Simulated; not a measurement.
# Hf2SiSe2, PBE: a self-consistent calculation at fixed positions

Program: an electronic-structure code (development build), plane waves with its own PAW datasets. The cell is a crystal's, with a point defect. It was generated, and needn't be a real material.

## Input

Lengths are in Å, energies in eV and positions fractional. Keys for the starting density, mixing and convergence are left out.

```yaml
crystal:
  lattice:
    - [3.588073, -0.05431, 0.062558]
    - [-0.05431, 3.629901, -0.005146]
    - [0.143383, -0.011796, 8.544153]
  atoms:
    - { symbol: Hf, position: [0.030206, 0.496443, 0.24629] }
    - { symbol: Hf, position: [0.566835, 0.952114, 0.753543] }
    - { symbol: Si, position: [0.944945, 0.01101, 0.002833] }
    - { symbol: Se, position: [0.995412, 0.535724, 0.593389] }
    - { symbol: Se, position: [0.42563, 0.06212, 0.372062] }
kpoints:
  mp_grid: { grid: [5, 5, 2], shift: [0.0, 0.5, 0.5] }
magnetization:
  spin_polarized: false
scf:
  occupations: { method: fermi_dirac }
  lower_state_search: "off"
hamiltonian:
  pseudopotentials: { kind: paw }
  xc: pbe
basis:
  ecutwfc: 420
```

## Result

- Free energy: -43018.6705 eV per cell, -8603.7341 eV per atom (its zero depends on the PAW datasets)
- Energy extrapolated to zero smearing: -43018.6241 eV per cell
- Valence electrons: 88
- k-points at the start of the run: 25
- Spin: not polarised

Electrons near each atom are the smooth valence density's integral over a sphere (radii in Å: Hf 1.40, Si 1.40, Se 1.40). The spheres may overlap, only waves up to 11 Å⁻¹ are summed, and the values aren't ionic charges.

| Atom | Electrons |
|---|---|
| Hf 1 | 23.99 |
| Hf 2 | 23.88 |
| Si 3 | 3.22 |
| Se 4 | 15.16 |
| Se 5 | 15.27 |

Long-wave Fourier components of the smooth valence density, as its integral over the cell times exp(-iG·r), in electrons:

| h k l | d, Å | Re | Im |
|---|---|---|---|
| 0 0 1 | 8.540 | -18.5 | -2.58 |
| 0 0 2 | 4.270 | -34.7 | 0.89 |
| 0 1 0 | 3.629 | 0.33 | 3.26 |
| 1 0 0 | 3.585 | 4.32 | -0.26 |
| 1 0 1 | 3.347 | -16.1 | -17.2 |
| 0 1 -1 | 3.342 | 14.0 | -21.2 |
| 0 1 1 | 3.337 | -7.20 | 23.0 |
| 1 0 -1 | 3.266 | 13.8 | 24.7 |
| 0 0 3 | 2.847 | 8.56 | 3.37 |
| 1 0 2 | 2.793 | 8.42 | -23.3 |
| 0 1 -2 | 2.768 | -8.70 | -23.8 |
| 0 1 2 | 2.762 | 3.07 | 16.8 |
| 1 0 -2 | 2.701 | -0.82 | 16.9 |
| 1 -1 0 | 2.590 | -42.3 | 4.01 |

This state isn't known to be the ground state.
